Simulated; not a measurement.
# BeAgCs2Cl6, r2SCAN: a self-consistent calculation at fixed positions

Program: an electronic-structure code (development build), plane waves with its own PAW datasets. The cell is a known structure type with other elements put in, at an estimated volume. It was generated, and needn't be a real material.

## Input

Lengths are in Å, energies in eV and positions fractional. Keys for the starting density, mixing and convergence are left out.

```yaml
crystal:
  lattice:
    - [0.0, 5.289186, 5.289186]
    - [5.289186, 0.0, 5.289186]
    - [5.289186, 5.289186, 0.0]
  atoms:
    - { symbol: Be, position: [0.0, 0.0, 0.0] }
    - { symbol: Ag, position: [0.5, 0.5, 0.5] }
    - { symbol: Cs, position: [0.75, 0.75, 0.75] }
    - { symbol: Cs, position: [0.25, 0.25, 0.25] }
    - { symbol: Cl, position: [0.7522, 0.7522, 0.2478] }
    - { symbol: Cl, position: [0.2478, 0.2478, 0.7522] }
    - { symbol: Cl, position: [0.2478, 0.7522, 0.7522] }
    - { symbol: Cl, position: [0.7522, 0.2478, 0.2478] }
    - { symbol: Cl, position: [0.7522, 0.2478, 0.7522] }
    - { symbol: Cl, position: [0.2478, 0.7522, 0.2478] }
kpoints:
  mp_grid: { grid: [3, 3, 3], shift: [0.0, 0.0, 0.0] }
magnetization:
  spin_polarized: false
scf:
  occupations: { method: fermi_dirac }
  lower_state_search: "off"
hamiltonian:
  pseudopotentials: { kind: paw }
  xc: r2scan
basis:
  ecutwfc: 500
```

## Result

- Free energy: -25583.6320 eV per cell, -2558.3632 eV per atom (its zero depends on the PAW datasets)
- Energy extrapolated to zero smearing: -25583.5537 eV per cell
- Valence electrons: 81
- k-points at the start of the run: 4
- Spin: not polarised

Electrons near each atom are the smooth valence density's integral over a sphere (radii in Å: Be 1.31, Ag 1.40, Cs 1.40, Cl 1.28). The spheres may overlap, only waves up to 11 Å⁻¹ are summed, and the values aren't ionic charges.

| Atom | Electrons |
|---|---|
| Be 1 | 0.90 |
| Ag 2 | 17.78 |
| Cs 3 | 6.67 |
| Cs 4 | 6.67 |
| Cl 5 | 6.16 |
| Cl 6 | 6.16 |
| Cl 7 | 6.16 |
| Cl 8 | 6.16 |
| Cl 9 | 6.16 |
| Cl 10 | 6.16 |

Long-wave Fourier components of the smooth valence density, as its integral over the cell times exp(-iG·r), in electrons:

| h k l | d, Å | Re | Im |
|---|---|---|---|
| 0 0 1 | 6.107 | -15.2 | 0.00 |
| 0 1 0 | 6.107 | -15.2 | 0.00 |
| 1 0 0 | 6.107 | -15.2 | 0.00 |
| 1 1 1 | 6.107 | -15.2 | 0.00 |
| 0 1 1 | 5.289 | 16.5 | 0.00 |
| 1 0 1 | 5.289 | 16.5 | 0.00 |
| 1 1 0 | 5.289 | 16.5 | 0.00 |
| 0 1 -1 | 3.740 | 14.2 | 0.00 |
| 1 0 -1 | 3.740 | 14.2 | 0.00 |
| 1 1 2 | 3.740 | 14.2 | 0.00 |
| 1 2 1 | 3.740 | 14.2 | 0.00 |
| 1 -1 0 | 3.740 | 14.2 | 0.00 |
| 2 1 1 | 3.740 | 14.2 | 0.00 |
| 0 1 2 | 3.189 | -12.9 | 0.00 |

This state isn't known to be the ground state.
